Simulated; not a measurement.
# InSe, r2SCAN: a self-consistent calculation at fixed positions

Program: an electronic-structure code (development build), plane waves with its own PAW datasets. The cell is a known structure type with other elements put in, at an estimated volume, with no exact symmetry. It was generated, and needn't be a real material.

## Input

Lengths are in Å, energies in eV and positions fractional. Keys for the starting density, mixing and convergence are left out.

```yaml
crystal:
  lattice:
    - [-0.00673191, 3.0331223, 2.99863977]
    - [3.00889963, 0.000334, 2.99157386]
    - [3.00817664, 3.02533341, 0.00105699]
  atoms:
    - { symbol: In, position: [0.983656, 0.012986, 0.983208] }
    - { symbol: Se, position: [0.495087, 0.523345, 0.485969] }
kpoints:
  mp_grid: { grid: [5, 5, 5], shift: [0.0, 0.0, 0.0] }
magnetization:
  spin_polarized: false
scf:
  occupations: { method: fermi_dirac, width: 0.011 }
  lower_state_search: "off"
hamiltonian:
  pseudopotentials: { kind: paw }
  xc: r2scan
basis:
  ecutwfc: 500
```

## Result

- Free energy: -11090.9096 eV per cell, -5545.4548 eV per atom (its zero depends on the PAW datasets)
- Energy extrapolated to zero smearing: -11090.9092 eV per cell
- Valence electrons: 29
- k-points at the start of the run: 63
- Spin: not polarised

Electrons near each atom are the smooth valence density's integral over a sphere (radii in Å: In 1.40, Se 1.40). The spheres may overlap, only waves up to 11 Å⁻¹ are summed, and the values aren't ionic charges.

| Atom | Electrons |
|---|---|
| In 1 | 11.23 |
| Se 2 | 14.95 |

Long-wave Fourier components of the smooth valence density, as its integral over the cell times exp(-iG·r), in electrons:

| h k l | d, Å | Re | Im |
|---|---|---|---|
| 1 0 0 | 3.486 | -3.50 | 0.50 |
| 1 1 1 | 3.476 | -3.52 | 1.39 |
| 0 1 0 | 3.475 | -3.36 | 1.05 |
| 0 0 1 | 3.474 | -3.46 | -0.16 |
| 1 0 1 | 3.029 | 18.3 | 2.86 |
| 0 1 1 | 3.012 | 18.5 | -0.46 |
| 1 1 0 | 2.995 | 18.3 | -1.11 |
| 1 -1 0 | 2.138 | 13.3 | 2.42 |
| 1 1 2 | 2.133 | 13.3 | 1.70 |
| 2 1 1 | 2.132 | 13.3 | 1.22 |
| 0 1 -1 | 2.127 | 13.1 | -2.88 |
| 1 0 -1 | 2.126 | 13.4 | -0.48 |
| 1 2 1 | 2.122 | 13.3 | -1.19 |
| 2 0 1 | 1.827 | -2.96 | 0.23 |

This state isn't known to be the ground state.
